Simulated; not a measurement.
# Pd4Te4Pb2, a composed functional: a self-consistent calculation at fixed positions

Program: an electronic-structure code (development build), plane waves with its own PAW datasets. The cell is a slab in vacuum. It was generated, and needn't be a real material.

## Input

Lengths are in Å, energies in eV and positions fractional. Keys for the starting density, mixing and convergence are left out.

```yaml
crystal:
  lattice:
    - [8.025972, 0.0, 0.0]
    - [-0.107671, -8.171365, 0.0]
    - [0.0, 0.0, 19.29876363]
  atoms:
    - { symbol: Pd, position: [0.850403, 0.359774, 0.52379754] }
    - { symbol: Pd, position: [0.431681, 0.119736, 0.53882561] }
    - { symbol: Pd, position: [0.135804, 0.632002, 0.54208754] }
    - { symbol: Pd, position: [0.609465, 0.880272, 0.54276772] }
    - { symbol: Te, position: [0.634375, 0.188797, 0.44044272] }
    - { symbol: Te, position: [0.149272, 0.336929, 0.4522443] }
    - { symbol: Te, position: [0.325442, 0.824604, 0.47303898] }
    - { symbol: Te, position: [0.873357, 0.645083, 0.45788714] }
    - { symbol: Pb, position: [0.039675, 0.985583, 0.55955728] }
    - { symbol: Pb, position: [0.485826, 0.522873, 0.54252524] }
kpoints:
  mp_grid: { grid: [3, 3, 1], shift: [0.0, 0.5, 0.0] }
magnetization:
  spin_polarized: false
scf:
  occupations: { method: fermi_dirac }
  lower_state_search: "off"
hamiltonian:
  pseudopotentials: { kind: paw }
  xc: { exchange: rpw86, correlation: pbe }
efield:
  axis: 3
  dipole_correction: true
basis:
  ecutwfc: 420
```

## Result

- Free energy: -80176.0619 eV per cell, -8017.6062 eV per atom (its zero depends on the PAW datasets)
- Energy extrapolated to zero smearing: -80175.9428 eV per cell
- Valence electrons: 164
- k-points at the start of the run: 5
- Spin: not polarised

Electrons near each atom are the smooth valence density's integral over a sphere (radii in Å: Pd 1.40, Te 1.40, Pb 1.40). The spheres may overlap, only waves up to 11 Å⁻¹ are summed, and the values aren't ionic charges.

| Atom | Electrons |
|---|---|
| Pd 1 | 17.14 |
| Pd 2 | 17.25 |
| Pd 3 | 17.26 |
| Pd 4 | 17.18 |
| Te 5 | 14.00 |
| Te 6 | 13.93 |
| Te 7 | 14.09 |
| Te 8 | 13.98 |
| Pb 9 | 11.84 |
| Pb 10 | 11.88 |

Long-wave Fourier components of the smooth valence density, as its integral over the cell times exp(-iG·r), in electrons:

| h k l | d, Å | Re | Im |
|---|---|---|---|
| 0 0 1 | 19.299 | -156 | 7.71 |
| 0 0 2 | 9.649 | 132 | -14.7 |
| 0 1 0 | 8.171 | -1.89 | 0.89 |
| 1 0 0 | 8.025 | -5.21 | -3.00 |
| 0 1 1 | 7.525 | -3.48 | 3.10 |
| 0 1 -1 | 7.525 | 8.23 | -5.63 |
| 1 0 1 | 7.410 | 7.64 | 0.77 |
| 1 0 -1 | 7.410 | 2.54 | 5.18 |
| 0 0 3 | 6.433 | -99.5 | 20.2 |
| 0 1 2 | 6.236 | 6.57 | -5.55 |
| 0 1 -2 | 6.236 | -13.9 | 10.0 |
| 1 0 2 | 6.170 | -9.03 | 1.65 |
| 1 0 -2 | 6.170 | -0.43 | -7.38 |
| 1 -1 0 | 5.764 | -37.2 | -5.98 |

This state isn't known to be the ground state.
